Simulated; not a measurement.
# Sn12O24, PBE +U: a self-consistent calculation at fixed positions

Program: an electronic-structure code (development build), plane waves with its own PAW datasets. The cell is a crystal's, with a point defect. It was generated, and needn't be a real material.

## Input

Lengths are in Å, energies in eV and positions fractional. Keys for the starting density, mixing and convergence are left out.

```yaml
crystal:
  lattice:
    - [4.73612807, 4.73612807, 0.0]
    - [-4.73612807, 4.73612807, 0.0]
    - [0.0, 0.0, 9.37753357]
  atoms:
    - { symbol: Sn, position: [0.0, 0.008114098, 0.006899743] }
    - { symbol: Sn, position: [0.0, 0.0, 0.333333333] }
    - { symbol: Sn, position: [0.0, 0.008114098, 0.659766924] }
    - { symbol: Sn, position: [0.5, 0.5, 0.0] }
    - { symbol: Sn, position: [0.5, 0.5, 0.333333333] }
    - { symbol: Sn, position: [0.5, 0.5, 0.666666667] }
    - { symbol: Sn, position: [0.5, 0.0, 0.166666667] }
    - { symbol: Sn, position: [0.5, 0.0, 0.5] }
    - { symbol: Sn, position: [0.5, 0.0, 0.833333333] }
    - { symbol: Sn, position: [0.0, 0.5, 0.166666667] }
    - { symbol: Sn, position: [0.0, 0.5, 0.5] }
    - { symbol: Sn, position: [0.0, 0.487384265, 0.833333333] }
    - { symbol: O, position: [0.304, 0.0, 0.0] }
    - { symbol: O, position: [0.304, 0.0, 0.333333333] }
    - { symbol: O, position: [0.304, 0.0, 0.666666667] }
    - { symbol: O, position: [0.804, 0.5, 0.0] }
    - { symbol: O, position: [0.804, 0.5, 0.333333333] }
    - { symbol: O, position: [0.804, 0.5, 0.666666667] }
    - { symbol: O, position: [0.696, 0.0, 0.0] }
    - { symbol: O, position: [0.696, 0.0, 0.333333333] }
    - { symbol: O, position: [0.696, 0.0, 0.666666667] }
    - { symbol: O, position: [0.196, 0.5, 0.0] }
    - { symbol: O, position: [0.196, 0.5, 0.333333333] }
    - { symbol: O, position: [0.196, 0.5, 0.666666667] }
    - { symbol: O, position: [0.5, 0.696, 0.166666667] }
    - { symbol: O, position: [0.5, 0.696, 0.5] }
    - { symbol: O, position: [0.5, 0.696, 0.833333333] }
    - { symbol: O, position: [0.0, 0.196, 0.166666667] }
    - { symbol: O, position: [0.0, 0.196, 0.5] }
    - { symbol: O, position: [0.0, 0.196, 0.833333333] }
    - { symbol: O, position: [0.5, 0.304, 0.166666667] }
    - { symbol: O, position: [0.5, 0.304, 0.5] }
    - { symbol: O, position: [0.5, 0.304, 0.833333333] }
    - { symbol: O, position: [0.0, 0.804, 0.166666667] }
    - { symbol: O, position: [0.0, 0.804, 0.5] }
    - { symbol: O, position: [0.0, 0.804, 0.833333333], spin: 1.0 }
kpoints:
  mp_grid: { grid: [3, 3, 2], shift: [0.0, 0.0, 0.5] }
magnetization:
  spin_polarized: true
scf:
  occupations: { method: fermi_dirac }
hamiltonian:
  pseudopotentials: { kind: paw }
  xc: pbe
  hubbard:
    projectors: all-electron-ortho-atomic
    sites: [{ species: O, l: p, u_eff: 8.36 }]
basis:
  ecutwfc: 420
total_charge: 1
```

## Result

- Free energy: -85846.1181 eV per cell, -2384.6144 eV per atom (its zero depends on the PAW datasets)
- Energy extrapolated to zero smearing: -85846.1181 eV per cell
- Valence electrons: 311
- k-points at the start of the run: 4
- Spin: collinear

Electrons near each atom are the smooth valence density's integral over a sphere (radii in Å: Sn 1.40, O 0.95). The spheres may overlap, only waves up to 11 Å⁻¹ are summed, and the values aren't ionic charges. The spin moments are the program's own, from other spheres that don't overlap.

| Atom | Electrons | Spin moment, μB |
|---|---|---|
| Sn 1 | 12.72 | 0.00 |
| Sn 2 | 12.69 | 0.00 |
| Sn 3 | 12.72 | 0.00 |
| Sn 4 | 12.69 | 0.00 |
| Sn 5 | 12.68 | 0.00 |
| Sn 6 | 12.69 | 0.00 |
| Sn 7 | 12.68 | 0.00 |
| Sn 8 | 12.68 | 0.00 |
| Sn 9 | 12.69 | 0.00 |
| Sn 10 | 12.68 | 0.00 |
| Sn 11 | 12.68 | 0.00 |
| Sn 12 | 12.73 | 0.00 |
| O 13 | 5.90 | 0.01 |
| O 14 | 5.90 | 0.00 |
| O 15 | 5.90 | 0.01 |
| O 16 | 5.90 | 0.00 |
| O 17 | 5.90 | 0.00 |
| O 18 | 5.90 | 0.00 |
| O 19 | 5.90 | 0.01 |
| O 20 | 5.90 | 0.00 |
| O 21 | 5.90 | 0.01 |
| O 22 | 5.90 | 0.00 |
| O 23 | 5.90 | 0.00 |
| O 24 | 5.90 | 0.00 |
| O 25 | 5.90 | 0.00 |
| O 26 | 5.90 | 0.00 |
| O 27 | 5.90 | 0.00 |
| O 28 | 5.93 | 0.00 |
| O 29 | 5.93 | 0.00 |
| O 30 | 5.92 | 0.00 |
| O 31 | 5.90 | 0.00 |
| O 32 | 5.90 | 0.00 |
| O 33 | 5.90 | 0.00 |
| O 34 | 5.90 | 0.00 |
| O 35 | 5.90 | 0.00 |
| O 36 | 5.56 | 0.85 |

Long-wave Fourier components of the smooth valence density, as its integral over the cell times exp(-iG·r), in electrons:

| h k l | d, Å | Re | Im |
|---|---|---|---|
| 0 0 1 | 9.377 | -0.62 | -1.07 |
| 0 1 0 | 6.698 | -0.13 | -2.37 |
| 1 0 0 | 6.698 | -0.34 | 0.00 |
| 0 1 1 | 5.450 | 1.01 | -1.67 |
| 0 1 -1 | 5.450 | -1.95 | -0.04 |
| 1 0 1 | 5.450 | -0.57 | -0.99 |
| 1 0 -1 | 5.450 | -0.57 | 0.99 |
| 1 1 0 | 4.736 | -0.10 | -2.16 |
| 1 -1 0 | 4.736 | -0.10 | 2.16 |
| 0 0 2 | 4.689 | 0.93 | -1.61 |
| 1 1 1 | 4.228 | 0.92 | -1.50 |
| 1 1 -1 | 4.228 | -1.76 | -0.04 |
| 1 -1 1 | 4.228 | -1.76 | 0.04 |
| 1 -1 -1 | 4.228 | 0.92 | 1.50 |

This state isn't known to be the ground state.
